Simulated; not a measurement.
# BaSm2NiO4S, PBE: a self-consistent calculation at fixed positions

Program: an electronic-structure code (development build), plane waves with its own PAW datasets. The cell is a crystal's, with a point defect. It was generated, and needn't be a real material.

## Input

Lengths are in Å, energies in eV and positions fractional. Keys for the starting density, mixing and convergence are left out.

```yaml
crystal:
  lattice:
    - [-0.011231, 6.178876, -0.062213]
    - [3.951829, -0.007276, -0.001559]
    - [1.972666, 3.147007, -6.122187]
  atoms:
    - { symbol: Ba, position: [0.014379, 0.019179, 0.00292] }
    - { symbol: Sm, position: [0.69127, 0.207632, 0.615267] }
    - { symbol: Sm, position: [0.271742, 0.812005, 0.4123] }
    - { symbol: Ni, position: [0.522974, 0.52395, 0.990009] }
    - { symbol: O, position: [0.120689, 0.367505, 0.300123] }
    - { symbol: O, position: [0.614087, 0.386821, 0.275895] }
    - { symbol: O, position: [0.872617, 0.630401, 0.715886] }
    - { symbol: O, position: [0.406158, 0.639303, 0.709344] }
    - { symbol: S, position: [0.492411, 0.97336, 0.010347] }
kpoints:
  mp_grid: { grid: [4, 5, 3], shift: [0.5, 0.0, 0.5] }
magnetization:
  spin_polarized: false
scf:
  occupations: { method: fermi_dirac }
  lower_state_search: "off"
hamiltonian:
  pseudopotentials: { kind: paw }
  xc: pbe
basis:
  ecutwfc: 420
```

## Result

- Free energy: -31448.8518 eV per cell, -3494.3169 eV per atom (its zero depends on the PAW datasets)
- Energy extrapolated to zero smearing: -31448.1199 eV per cell
- Valence electrons: 90
- k-points at the start of the run: 30
- Spin: not polarised

Electrons near each atom are the smooth valence density's integral over a sphere (radii in Å: Ba 1.40, Sm 1.40, Ni 1.38, O 0.95, S 1.32). The spheres may overlap, only waves up to 11 Å⁻¹ are summed, and the values aren't ionic charges.

| Atom | Electrons |
|---|---|
| Ba 1 | 7.36 |
| Sm 2 | 13.78 |
| Sm 3 | 13.75 |
| Ni 4 | 18.37 |
| O 5 | 5.55 |
| O 6 | 5.50 |
| O 7 | 5.58 |
| O 8 | 5.54 |
| S 9 | 6.44 |

Long-wave Fourier components of the smooth valence density, as its integral over the cell times exp(-iG·r), in electrons:

| h k l | d, Å | Re | Im |
|---|---|---|---|
| 0 0 1 | 6.089 | 2.30 | 2.43 |
| 1 0 1 | 5.555 | -25.1 | 0.49 |
| 1 0 0 | 5.465 | -21.4 | 1.50 |
| 0 1 1 | 3.760 | -11.1 | 0.52 |
| 0 1 0 | 3.758 | -13.6 | 2.37 |
| 1 0 2 | 3.424 | 5.47 | -0.66 |
| 1 0 -1 | 3.362 | 2.27 | 6.09 |
| 1 -1 0 | 3.335 | -2.23 | -2.71 |
| 1 1 1 | 3.324 | -3.10 | -4.03 |
| 2 0 1 | 3.089 | 19.0 | -0.25 |
| 0 0 2 | 3.045 | 8.64 | 0.41 |
| 1 -1 1 | 2.937 | 26.6 | 1.73 |
| 1 1 2 | 2.932 | 26.1 | -5.01 |
| 1 -1 -1 | 2.912 | 27.6 | 2.49 |

This state isn't known to be the ground state.
